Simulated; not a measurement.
# Au4In6Rb, r2SCAN: a self-consistent calculation at fixed positions

Program: an electronic-structure code (development build), plane waves with its own PAW datasets. The cell matches entry 4339090 of the Crystallography Open Database, at 0.996 times its volume per atom.

## Input

Lengths are in Å, energies in eV and positions fractional. Keys for the starting density, mixing and convergence are left out.

```yaml
crystal:
  lattice:
    - [8.067866, 0.0, 0.0]
    - [-4.033933, 6.986981, 0.0]
    - [0.0, 0.0, 4.479629]
  atoms:
    - { symbol: Au, position: [0.3333, 0.6667, 0.0] }
    - { symbol: Au, position: [0.79309, 0.20691, 0.5] }
    - { symbol: Au, position: [0.41382, 0.20691, 0.5] }
    - { symbol: Au, position: [0.79309, 0.58618, 0.5] }
    - { symbol: In, position: [0.1965, 0.8035, 0.5] }
    - { symbol: In, position: [0.607, 0.8035, 0.5] }
    - { symbol: In, position: [0.1965, 0.393, 0.5] }
    - { symbol: In, position: [0.53468, 0.46532, 0.0] }
    - { symbol: In, position: [0.93064, 0.46532, 0.0] }
    - { symbol: In, position: [0.53468, 0.06936, 0.0] }
    - { symbol: Rb, position: [0.0, 0.0, 0.0] }
kpoints:
  mp_grid: { grid: [3, 3, 4], shift: [0.0, 0.0, 0.0] }
magnetization:
  spin_polarized: false
scf:
  occupations: { method: cold, width: 0.0167 }
  lower_state_search: "off"
hamiltonian:
  pseudopotentials: { kind: paw }
  xc: r2scan
basis:
  ecutwfc: 500
```

## Result

- Free energy: -89606.4700 eV per cell, -8146.0427 eV per atom (its zero depends on the PAW datasets)
- Energy extrapolated to zero smearing: -89606.4699 eV per cell
- Valence electrons: 163
- k-points at the start of the run: 12
- Spin: not polarised

Electrons near each atom are the smooth valence density's integral over a sphere (radii in Å: Au 1.40, In 1.40, Rb 1.40). The spheres may overlap, only waves up to 11 Å⁻¹ are summed, and the values aren't ionic charges.

| Atom | Electrons |
|---|---|
| Au 1 | 17.97 |
| Au 2 | 17.92 |
| Au 3 | 17.92 |
| Au 4 | 17.92 |
| In 5 | 11.45 |
| In 6 | 11.45 |
| In 7 | 11.45 |
| In 8 | 11.47 |
| In 9 | 11.47 |
| In 10 | 11.47 |
| Rb 11 | 7.51 |

Long-wave Fourier components of the smooth valence density, as its integral over the cell times exp(-iG·r), in electrons:

| h k l | d, Å | Re | Im |
|---|---|---|---|
| 0 1 0 | 6.987 | -20.1 | -4.71 |
| 1 0 0 | 6.987 | -20.1 | 4.71 |
| 1 -1 0 | 6.987 | -20.1 | -4.72 |
| 0 0 1 | 4.480 | -24.3 | 0.00 |
| 1 1 0 | 4.034 | 1.50 | 0.00 |
| 1 -2 0 | 4.034 | 1.50 | 0.01 |
| 2 -1 0 | 4.034 | 1.50 | 0.01 |
| 0 1 1 | 3.771 | -5.52 | 12.6 |
| 0 1 -1 | 3.771 | -5.52 | 12.6 |
| 1 0 1 | 3.771 | -5.52 | -12.6 |
| 1 0 -1 | 3.771 | -5.52 | -12.6 |
| 1 -1 1 | 3.771 | -5.52 | 12.6 |
| 1 -1 -1 | 3.771 | -5.52 | 12.6 |
| 0 2 0 | 3.494 | -8.69 | -17.3 |

This state isn't known to be the ground state.
